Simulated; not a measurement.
# MgI2, r2SCAN: a self-consistent calculation at fixed positions

Program: an electronic-structure code (development build), plane waves with its own PAW datasets. The cell matches entry 2013551 of the Crystallography Open Database, at 0.996 times its volume per atom.

## Input

Lengths are in Å, energies in eV and positions fractional. Keys for the starting density, mixing and convergence are left out.

```yaml
crystal:
  lattice:
    - [4.147885, 0.0, 0.0]
    - [-2.073942, 3.592174, 0.0]
    - [0.0, 0.0, 6.852393]
  atoms:
    - { symbol: Mg, position: [0.0, 0.0, 0.0] }
    - { symbol: I, position: [0.3333, 0.6667, 0.75763] }
    - { symbol: I, position: [0.6667, 0.3333, 0.24237] }
kpoints:
  mp_grid: { grid: [5, 5, 3], shift: [0.0, 0.0, 0.5] }
magnetization:
  spin_polarized: false
scf:
  occupations: { method: fermi_dirac }
  lower_state_search: "off"
hamiltonian:
  pseudopotentials: { kind: paw }
  xc: r2scan
basis:
  ecutwfc: 500
```

## Result

- Free energy: -16986.1224 eV per cell, -5662.0408 eV per atom (its zero depends on the PAW datasets)
- Energy extrapolated to zero smearing: -16986.1224 eV per cell
- Valence electrons: 44
- k-points at the start of the run: 24
- Spin: not polarised

Electrons near each atom are the smooth valence density's integral over a sphere (radii in Å: Mg 1.40, I 1.40). The spheres may overlap, only waves up to 11 Å⁻¹ are summed, and the values aren't ionic charges.

| Atom | Electrons |
|---|---|
| Mg 1 | 8.78 |
| I 2 | 15.16 |
| I 3 | 15.16 |

Long-wave Fourier components of the smooth valence density, as its integral over the cell times exp(-iG·r), in electrons:

| h k l | d, Å | Re | Im |
|---|---|---|---|
| 0 0 1 | 6.852 | 10.4 | 0.00 |
| 0 1 0 | 3.592 | -4.11 | 0.00 |
| 1 0 0 | 3.592 | -4.11 | 0.00 |
| 1 -1 0 | 3.592 | -4.12 | 0.00 |
| 0 0 2 | 3.426 | -15.0 | 0.00 |
| 0 1 1 | 3.182 | -11.8 | 0.00 |
| 0 1 -1 | 3.182 | 25.0 | 0.00 |
| 1 0 1 | 3.182 | 25.0 | 0.00 |
| 1 0 -1 | 3.182 | -11.8 | 0.00 |
| 1 -1 1 | 3.182 | -11.8 | 0.00 |
| 1 -1 -1 | 3.182 | 25.0 | 0.00 |
| 0 1 2 | 2.479 | 13.3 | 0.00 |
| 0 1 -2 | 2.479 | 16.2 | 0.00 |
| 1 0 2 | 2.479 | 16.2 | 0.00 |

This state isn't known to be the ground state.
